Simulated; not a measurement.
# Ni4Sb4S4, a composed functional: a self-consistent calculation at fixed positions

Program: an electronic-structure code (development build), plane waves with its own PAW datasets. The cell is strained, with displaced atoms. It was generated, and needn't be a real material.

## Input

Lengths are in Å, energies in eV and positions fractional. Keys for the starting density, mixing and convergence are left out.

```yaml
crystal:
  lattice:
    - [5.496155, 0.124035, -0.01845]
    - [0.124035, 6.219727, 0.023242]
    - [-0.01845, 0.023242, 5.761833]
  atoms:
    - { symbol: Ni, position: [0.996924, 0.967504, 0.979905] }
    - { symbol: Ni, position: [0.52162, 0.033115, 0.473933] }
    - { symbol: Ni, position: [0.452286, 0.535233, 0.040055] }
    - { symbol: Ni, position: [0.021282, 0.490948, 0.522022] }
    - { symbol: Sb, position: [0.357435, 0.120644, 0.876294] }
    - { symbol: Sb, position: [0.128775, 0.884505, 0.365568] }
    - { symbol: Sb, position: [0.86934, 0.378878, 0.134054] }
    - { symbol: Sb, position: [0.617074, 0.615594, 0.596638] }
    - { symbol: S, position: [0.371818, 0.397412, 0.380674] }
    - { symbol: S, position: [0.126423, 0.598597, 0.913291] }
    - { symbol: S, position: [0.88801, 0.136384, 0.614009] }
    - { symbol: S, position: [0.617178, 0.895082, 0.099226] }
kpoints:
  mp_grid: { grid: [4, 3, 3], shift: [0.5, 0.5, 0.5] }
magnetization:
  spin_polarized: false
scf:
  occupations: { method: methfessel_paxton, width: 0.1243 }
  lower_state_search: "off"
hamiltonian:
  pseudopotentials: { kind: paw }
  xc:
    exchange: { pbe: { weight: 1.0, kappa: 0.954, mu: 0.2388 } }
    correlation: { pbe: { weight: 1.0, beta: 0.0582 } }
basis:
  ecutwfc: 420
```

## Result

- Free energy: -53067.7797 eV per cell, -4422.3150 eV per atom (its zero depends on the PAW datasets)
- Energy extrapolated to zero smearing: -53067.7783 eV per cell
- Valence electrons: 156
- k-points at the start of the run: 18
- Spin: not polarised

Electrons near each atom are the smooth valence density's integral over a sphere (radii in Å: Ni 1.38, Sb 1.40, S 1.32). The spheres may overlap, only waves up to 11 Å⁻¹ are summed, and the values aren't ionic charges.

| Atom | Electrons |
|---|---|
| Ni 1 | 18.13 |
| Ni 2 | 17.91 |
| Ni 3 | 18.35 |
| Ni 4 | 18.15 |
| Sb 5 | 13.32 |
| Sb 6 | 13.25 |
| Sb 7 | 13.25 |
| Sb 8 | 13.26 |
| S 9 | 5.73 |
| S 10 | 5.83 |
| S 11 | 5.49 |
| S 12 | 5.56 |

Long-wave Fourier components of the smooth valence density, as its integral over the cell times exp(-iG·r), in electrons:

| h k l | d, Å | Re | Im |
|---|---|---|---|
| 0 1 0 | 6.215 | -1.04 | 1.22 |
| 0 0 1 | 5.762 | -0.73 | -5.66 |
| 1 0 0 | 5.492 | 0.94 | -6.30 |
| 0 1 1 | 4.242 | 4.20 | -1.06 |
| 0 1 -1 | 4.209 | 1.05 | -5.31 |
| 1 1 0 | 4.205 | 1.71 | -6.07 |
| 1 -1 0 | 4.032 | -1.30 | -7.08 |
| 1 0 -1 | 3.989 | 1.66 | -2.02 |
| 1 0 1 | 3.962 | 3.10 | -9.36 |
| 1 1 1 | 3.397 | 35.9 | -11.3 |
| 1 1 -1 | 3.397 | 35.8 | 12.1 |
| 1 -1 -1 | 3.319 | 34.3 | -6.59 |
| 1 -1 1 | 3.288 | 35.3 | 10.8 |
| 0 2 0 | 3.108 | 56.8 | -4.50 |

This state isn't known to be the ground state.
